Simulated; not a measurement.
# NaN2Ru, PBE: a self-consistent calculation at fixed positions

Program: an electronic-structure code (development build), plane waves with its own PAW datasets. The cell is a known structure type with other elements put in, then strained and with its atoms displaced. It was generated, and needn't be a real material.

## Input

Lengths are in Å, energies in eV and positions fractional. Keys for the starting density, mixing and convergence are left out.

```yaml
crystal:
  lattice:
    - [3.101228, -0.009789, 0.029948]
    - [-1.559092, 2.694275, -0.01121]
    - [0.055701, -1.785653, 5.197364]
  atoms:
    - { symbol: Na, position: [0.051174, 0.0364, 0.007826] }
    - { symbol: "N", position: [0.201461, 0.461329, 0.693435] }
    - { symbol: "N", position: [0.752892, 0.547419, 0.31747] }
    - { symbol: Ru, position: [0.490368, 0.987603, 0.507539] }
kpoints:
  mp_grid: { grid: [7, 7, 4], shift: [0.5, 0.0, 0.0] }
magnetization:
  spin_polarized: false
scf:
  occupations: { method: fermi_dirac }
  lower_state_search: "off"
hamiltonian:
  pseudopotentials: { kind: paw }
  xc: pbe
basis:
  ecutwfc: 420
```

## Result

- Free energy: -8131.8259 eV per cell, -2032.9565 eV per atom (its zero depends on the PAW datasets)
- Energy extrapolated to zero smearing: -8131.7912 eV per cell
- Valence electrons: 35
- k-points at the start of the run: 99
- Spin: not polarised

Electrons near each atom are the smooth valence density's integral over a sphere (radii in Å: Na 1.40, N 1.02, Ru 1.40). The spheres may overlap, only waves up to 11 Å⁻¹ are summed, and the values aren't ionic charges.

| Atom | Electrons |
|---|---|
| Na 1 | 8.58 |
| N 2 | 4.91 |
| N 3 | 4.90 |
| Ru 4 | 15.76 |

Long-wave Fourier components of the smooth valence density, as its integral over the cell times exp(-iG·r), in electrons:

| h k l | d, Å | Re | Im |
|---|---|---|---|
| 0 0 1 | 5.199 | -8.61 | 0.35 |
| 0 1 -1 | 2.649 | -1.46 | -2.20 |
| 1 0 0 | 2.648 | -1.49 | -2.37 |
| 1 -1 0 | 2.648 | -1.52 | -0.31 |
| 0 0 2 | 2.600 | 10.1 | -1.10 |
| 1 -1 1 | 2.558 | 8.66 | -2.20 |
| 0 1 0 | 2.545 | 8.46 | -0.61 |
| 1 0 -1 | 2.520 | 8.35 | -1.80 |
| 1 0 1 | 2.227 | 16.3 | -1.53 |
| 0 1 -2 | 2.211 | 16.5 | 0.59 |
| 1 -1 -1 | 2.201 | 16.5 | 0.80 |
| 1 -1 2 | 2.054 | 1.96 | -0.07 |
| 0 1 1 | 2.040 | 1.80 | -1.84 |
| 1 0 -2 | 2.014 | 1.76 | -1.58 |

This state isn't known to be the ground state.
